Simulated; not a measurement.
# Cu2C2O6, r2SCAN: a self-consistent calculation at fixed positions

Program: an electronic-structure code (development build), plane waves with its own PAW datasets. The cell is a slab in vacuum. It was generated, and needn't be a real material.

## Input

Lengths are in Å, energies in eV and positions fractional. Keys for the starting density, mixing and convergence are left out.

```yaml
crystal:
  lattice:
    - [4.798038, 0.0, 0.0]
    - [-2.370626, -4.15567, 0.0]
    - [0.0, 0.0, 13.640022]
  atoms:
    - { symbol: Cu, position: [0.024843, 0.944046, 0.048047], spin: 1.0 }
    - { symbol: Cu, position: [0.715975, 0.292144, 0.237918], spin: -1.0 }
    - { symbol: C, position: [0.041882, 0.955634, 0.329745] }
    - { symbol: C, position: [0.387136, 0.616037, 0.145621] }
    - { symbol: O, position: [0.06254, 0.233869, 0.339386] }
    - { symbol: O, position: [0.329889, 0.96067, 0.333453] }
    - { symbol: O, position: [0.779083, 0.705582, 0.33391] }
    - { symbol: O, position: [0.373843, 0.348885, 0.145399] }
    - { symbol: O, position: [0.102171, 0.621176, 0.14598] }
    - { symbol: O, position: [0.639846, 0.889072, 0.138767] }
kpoints:
  mp_grid: { grid: [4, 4, 1], shift: [0.5, 0.0, 0.0] }
magnetization:
  spin_polarized: true
scf:
  occupations: { method: fermi_dirac }
hamiltonian:
  pseudopotentials: { kind: paw }
  xc: r2scan
basis:
  ecutwfc: 500
```

## Result

- Free energy: -17168.6853 eV per cell, -1716.8685 eV per atom (its zero depends on the PAW datasets)
- Energy extrapolated to zero smearing: -17168.6488 eV per cell
- Valence electrons: 82
- k-points at the start of the run: 8
- Spin: collinear
- Total spin moment of the cell: about -2.0 μB

Electrons near each atom are the smooth valence density's integral over a sphere (radii in Å: Cu 1.40, C 1.06, O 0.95). The spheres may overlap, only waves up to 11 Å⁻¹ are summed, and the values aren't ionic charges. The spin moments are the program's own, from other spheres that don't overlap.

| Atom | Electrons | Spin moment, μB |
|---|---|---|
| Cu 1 | 18.05 | -0.09 |
| Cu 2 | 18.08 | -0.72 |
| C 3 | 5.84 | 0.02 |
| C 4 | 5.82 | 0.00 |
| O 5 | 5.82 | -0.25 |
| O 6 | 5.72 | -0.28 |
| O 7 | 5.94 | -0.14 |
| O 8 | 6.00 | -0.03 |
| O 9 | 5.82 | -0.07 |
| O 10 | 5.97 | -0.04 |

Long-wave Fourier components of the smooth valence density, as its integral over the cell times exp(-iG·r), in electrons:

| h k l | d, Å | Re | Im |
|---|---|---|---|
| 0 0 1 | 13.640 | 21.5 | -59.9 |
| 0 0 2 | 6.820 | -17.6 | -14.9 |
| 0 0 3 | 4.547 | 8.09 | -5.65 |
| 1 0 0 | 4.168 | 13.6 | 6.61 |
| 0 1 0 | 4.156 | 12.8 | -3.66 |
| 1 -1 0 | 4.143 | 5.98 | -11.8 |
| 1 0 1 | 3.986 | 18.4 | -5.23 |
| 1 0 -1 | 3.986 | -0.32 | -0.10 |
| 0 1 1 | 3.975 | -0.44 | 3.95 |
| 0 1 -1 | 3.975 | 16.8 | 8.29 |
| 1 -1 1 | 3.964 | 2.25 | 1.91 |
| 1 -1 -1 | 3.964 | 17.0 | -7.60 |
| 1 0 2 | 3.556 | 12.9 | -13.8 |
| 1 0 -2 | 3.556 | 15.5 | -15.2 |

This state isn't known to be the ground state.
